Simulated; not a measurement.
# V2Ni4, a composed functional: a self-consistent calculation at fixed positions

Program: an electronic-structure code (development build), plane waves with its own PAW datasets. The cell is disordered. It was generated, and needn't be a real material.

## Input

Lengths are in Å, energies in eV and positions fractional. Keys for the starting density, mixing and convergence are left out.

```yaml
crystal:
  lattice:
    - [4.257216, 0.134084, -0.317008]
    - [-0.500025, 4.435052, 0.670363]
    - [0.731448, 0.138384, 4.117543]
  atoms:
    - { symbol: V, position: [0.390851, 0.968051, 0.375962] }
    - { symbol: V, position: [0.548716, 0.427802, 0.58774] }
    - { symbol: Ni, position: [0.060193, 0.222681, 0.960532] }
    - { symbol: Ni, position: [0.521387, 0.633015, 0.039861] }
    - { symbol: Ni, position: [0.863033, 0.910414, 0.641761] }
    - { symbol: Ni, position: [0.00419, 0.627237, 0.205141] }
kpoints:
  mp_grid: { grid: [4, 4, 5], shift: [0.0, 0.0, 0.5] }
magnetization:
  spin_polarized: false
scf:
  occupations: { method: fermi_dirac }
  lower_state_search: "off"
hamiltonian:
  pseudopotentials: { kind: paw }
  xc: { exchange: r2scan, correlation: pbesol }
basis:
  ecutwfc: 500
```

## Result

- Free energy: -29236.9619 eV per cell, -4872.8270 eV per atom (its zero depends on the PAW datasets)
- Energy extrapolated to zero smearing: -29236.8350 eV per cell
- Valence electrons: 98
- k-points at the start of the run: 42
- Spin: not polarised

Electrons near each atom are the smooth valence density's integral over a sphere (radii in Å: V 1.40, Ni 1.38). The spheres may overlap, only waves up to 11 Å⁻¹ are summed, and the values aren't ionic charges.

| Atom | Electrons |
|---|---|
| V 1 | 12.36 |
| V 2 | 12.44 |
| Ni 3 | 17.70 |
| Ni 4 | 18.31 |
| Ni 5 | 17.99 |
| Ni 6 | 18.06 |

Long-wave Fourier components of the smooth valence density, as the integral over the cell of the density times exp(-iG·r), in electrons:

| h k l | d, Å | Re | Im |
|---|---|---|---|
| 0 1 0 | 4.429 | -4.69 | 13.4 |
| 1 0 0 | 4.223 | 7.12 | 4.30 |
| 0 0 1 | 4.102 | 8.69 | -4.67 |
| 0 1 1 | 3.303 | -3.36 | 8.35 |
| 1 -1 0 | 3.238 | 20.2 | 5.35 |
| 1 0 1 | 3.134 | -2.94 | -7.65 |
| 1 1 0 | 2.903 | 0.57 | -6.19 |
| 0 1 -1 | 2.783 | -27.4 | -14.2 |
| 1 0 -1 | 2.782 | 19.3 | -8.49 |
| 1 1 1 | 2.620 | -7.04 | -9.92 |
| 1 -1 -1 | 2.584 | 17.4 | -4.34 |
| 1 -1 1 | 2.501 | -5.91 | 43.8 |
| 0 2 0 | 2.215 | 2.39 | -8.81 |
| 1 1 -1 | 2.179 | 2.54 | -34.0 |

This state isn't known to be the ground state. Spin polarisation was switched off, and a magnetic state may lie much lower.
